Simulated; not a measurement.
# YZn, PBE: a self-consistent calculation at fixed positions

Program: an electronic-structure code (development build), plane waves with its own PAW datasets. The cell matches entry 1527222 of the Crystallography Open Database, at 1.010 times its volume per atom.

## Input

Lengths are in Å, energies in eV and positions fractional. Keys for the starting density, mixing and convergence are left out.

```yaml
crystal:
  lattice:
    - [3.588852, 0.0, 0.0]
    - [0.0, 3.588852, 0.0]
    - [0.0, 0.0, 3.588852]
  atoms:
    - { symbol: "Y", position: [0.0, 0.0, 0.0] }
    - { symbol: Zn, position: [0.5, 0.5, 0.5] }
kpoints:
  mp_grid: { grid: [5, 5, 5], shift: [0.0, 0.0, 0.0] }
magnetization:
  spin_polarized: false
scf:
  occupations: { method: fermi_dirac }
  lower_state_search: "off"
hamiltonian:
  pseudopotentials: { kind: paw }
  xc: pbe
basis:
  ecutwfc: 420
```

## Result

- Free energy: -7168.4490 eV per cell, -3584.2245 eV per atom (its zero depends on the PAW datasets)
- Energy extrapolated to zero smearing: -7168.4083 eV per cell
- Valence electrons: 23
- k-points at the start of the run: 10
- Spin: not polarised

Electrons near each atom are the smooth valence density's integral over a sphere (radii in Å: Y 1.40, Zn 1.40). The spheres may overlap, only waves up to 11 Å⁻¹ are summed, and the values aren't ionic charges.

| Atom | Electrons |
|---|---|
| Y 1 | 8.91 |
| Zn 2 | 11.20 |

Long-wave Fourier components of the smooth valence density, as its integral over the cell times exp(-iG·r), in electrons:

| h k l | d, Å | Re | Im |
|---|---|---|---|
| 0 0 1 | 3.589 | -2.99 | 0.00 |
| 0 1 0 | 3.589 | -2.99 | 0.00 |
| 1 0 0 | 3.589 | -2.99 | 0.00 |
| 0 1 1 | 2.538 | 11.8 | 0.00 |
| 0 1 -1 | 2.538 | 11.8 | 0.00 |
| 1 0 1 | 2.538 | 11.8 | 0.00 |
| 1 0 -1 | 2.538 | 11.8 | 0.00 |
| 1 1 0 | 2.538 | 11.8 | 0.00 |
| 1 -1 0 | 2.538 | 11.8 | 0.00 |
| 1 1 1 | 2.072 | -3.36 | 0.00 |
| 1 1 -1 | 2.072 | -3.36 | 0.00 |
| 1 -1 1 | 2.072 | -3.36 | 0.00 |
| 1 -1 -1 | 2.072 | -3.36 | 0.00 |
| 0 0 2 | 1.794 | 8.04 | 0.00 |

This state isn't known to be the ground state.
